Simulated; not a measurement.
# Yb2Ir2Al4, a composed functional: a self-consistent calculation at fixed positions

Program: an electronic-structure code (development build), plane waves with its own PAW datasets. The cell is a known structure type with other elements put in, then strained and with its atoms displaced. It was generated, and needn't be a real material.

## Input

Lengths are in Å, energies in eV and positions fractional. Keys for the starting density, mixing and convergence are left out.

```yaml
crystal:
  lattice:
    - [4.144523, -0.011947, -0.044328]
    - [2.086882, -5.073375, -0.023791]
    - [0.074871, -0.002245, -6.843808]
  atoms:
    - { symbol: Yb, position: [0.47405, 0.141974, 0.76078] }
    - { symbol: Yb, position: [0.503908, 0.891182, 0.24417] }
    - { symbol: Ir, position: [0.719172, 0.575435, 0.766102] }
    - { symbol: Ir, position: [0.235055, 0.422262, 0.26068] }
    - { symbol: Al, position: [0.071868, 0.627581, 0.998369] }
    - { symbol: Al, position: [0.777626, 0.321099, 0.480623] }
    - { symbol: Al, position: [0.870266, 0.281201, 0.067956] }
    - { symbol: Al, position: [0.113539, 0.755498, 0.585418] }
kpoints:
  mp_grid: { grid: [5, 4, 3], shift: [0.0, 0.0, 0.0] }
magnetization:
  spin_polarized: false
scf:
  occupations: { method: fermi_dirac, width: 0.0649 }
  lower_state_search: "off"
hamiltonian:
  pseudopotentials: { kind: paw }
  xc: { exchange: { pbe: 0.12, b88: 0.88 }, correlation: pbesol }
basis:
  ecutwfc: 420
```

## Result

- Free energy: -53817.9019 eV per cell, -6727.2377 eV per atom (its zero depends on the PAW datasets)
- Energy extrapolated to zero smearing: -53817.8427 eV per cell
- Valence electrons: 94
- k-points at the start of the run: 31
- Spin: not polarised

Electrons near each atom are the smooth valence density's integral over a sphere (radii in Å: Yb 1.40, Ir 1.40, Al 1.40). The spheres may overlap, only waves up to 11 Å⁻¹ are summed, and the values aren't ionic charges.

| Atom | Electrons |
|---|---|
| Yb 1 | 22.23 |
| Yb 2 | 22.19 |
| Ir 3 | 16.36 |
| Ir 4 | 16.45 |
| Al 5 | 3.22 |
| Al 6 | 2.48 |
| Al 7 | 2.56 |
| Al 8 | 2.23 |

Long-wave Fourier components of the smooth valence density, as its integral over the cell times exp(-iG·r), in electrons:

| h k l | d, Å | Re | Im |
|---|---|---|---|
| 0 0 1 | 6.843 | 2.96 | -0.10 |
| 0 1 0 | 5.067 | 1.64 | -3.51 |
| 0 1 1 | 4.073 | 14.2 | -2.44 |
| 0 1 -1 | 4.071 | -13.6 | 2.94 |
| 1 1 0 | 3.843 | -36.9 | -0.20 |
| 1 0 0 | 3.828 | -35.3 | -1.97 |
| 0 0 2 | 3.421 | -54.8 | 3.57 |
| 1 1 1 | 3.380 | -5.42 | 2.73 |
| 1 0 1 | 3.369 | -19.6 | -1.39 |
| 1 1 -1 | 3.322 | 0.86 | -5.00 |
| 1 0 -1 | 3.313 | 16.4 | 4.29 |
| 0 1 2 | 2.836 | -3.92 | -0.01 |
| 0 1 -2 | 2.835 | -8.39 | 4.57 |
| 1 2 0 | 2.626 | 10.2 | 2.23 |

This state isn't known to be the ground state.
